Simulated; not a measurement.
# Sr2Ag6Se5, PBE: a self-consistent calculation at fixed positions

Program: an electronic-structure code (development build), plane waves with its own PAW datasets. The cell is disordered. It was generated, and needn't be a real material.

## Input

Lengths are in Å, energies in eV and positions fractional. Keys for the starting density, mixing and convergence are left out.

```yaml
crystal:
  lattice:
    - [7.751274, 0.209216, -0.666466]
    - [-0.381046, 6.14681, -1.519524]
    - [0.417104, 0.979375, 6.509942]
  atoms:
    - { symbol: Sr, position: [0.092915, 0.422127, 0.364712] }
    - { symbol: Sr, position: [0.290292, 0.043309, 0.637284] }
    - { symbol: Ag, position: [0.847946, 0.69861, 0.109089] }
    - { symbol: Ag, position: [0.623897, 0.963213, 0.901388] }
    - { symbol: Ag, position: [0.589172, 0.749208, 0.428806] }
    - { symbol: Ag, position: [0.96294, 0.170629, 0.922656] }
    - { symbol: Ag, position: [0.685203, 0.320858, 0.259657] }
    - { symbol: Ag, position: [0.768021, 0.470087, 0.694363] }
    - { symbol: Se, position: [0.367246, 0.127674, 0.156828] }
    - { symbol: Se, position: [0.932, 0.854427, 0.511738] }
    - { symbol: Se, position: [0.105762, 0.674517, 0.823333] }
    - { symbol: Se, position: [0.420476, 0.538066, 0.770991] }
    - { symbol: Se, position: [0.327147, 0.714217, 0.13282] }
kpoints:
  mp_grid: { grid: [3, 3, 3], shift: [0.0, 0.5, 0.0] }
magnetization:
  spin_polarized: false
scf:
  occupations: { method: fermi_dirac }
  lower_state_search: "off"
hamiltonian:
  pseudopotentials: { kind: paw }
  xc: pbe
basis:
  ecutwfc: 420
```

## Result

- Free energy: -79978.6757 eV per cell, -6152.2058 eV per atom (its zero depends on the PAW datasets)
- Energy extrapolated to zero smearing: -79978.5762 eV per cell
- Valence electrons: 214
- k-points at the start of the run: 14
- Spin: not polarised

Electrons near each atom are the smooth valence density's integral over a sphere (radii in Å: Sr 1.40, Ag 1.40, Se 1.40). The spheres may overlap, only waves up to 11 Å⁻¹ are summed, and the values aren't ionic charges.

| Atom | Electrons |
|---|---|
| Sr 1 | 8.06 |
| Sr 2 | 8.03 |
| Ag 3 | 17.96 |
| Ag 4 | 17.92 |
| Ag 5 | 17.94 |
| Ag 6 | 17.89 |
| Ag 7 | 17.90 |
| Ag 8 | 17.93 |
| Se 9 | 14.93 |
| Se 10 | 14.91 |
| Se 11 | 14.96 |
| Se 12 | 14.92 |
| Se 13 | 14.94 |

Long-wave Fourier components of the smooth valence density, as its integral over the cell times exp(-iG·r), in electrons:

| h k l | d, Å | Re | Im |
|---|---|---|---|
| 1 0 0 | 7.781 | -4.92 | 27.0 |
| 0 0 1 | 6.564 | 21.3 | 4.30 |
| 0 1 0 | 6.313 | -9.28 | 29.2 |
| 1 0 -1 | 5.065 | 0.63 | -22.4 |
| 1 0 1 | 4.971 | 4.48 | 5.66 |
| 1 -1 0 | 4.939 | -4.44 | -6.31 |
| 1 1 0 | 4.867 | -1.51 | -8.40 |
| 0 1 -1 | 4.787 | 16.3 | -2.51 |
| 0 1 1 | 4.346 | 6.59 | -14.3 |
| 1 1 -1 | 4.082 | 2.37 | -3.61 |
| 1 -1 1 | 4.073 | -33.7 | 14.0 |
| 2 0 0 | 3.890 | -2.78 | 13.2 |
| 1 -1 -1 | 3.831 | -6.97 | 9.07 |
| 1 1 1 | 3.757 | -2.41 | 23.8 |

This state isn't known to be the ground state.
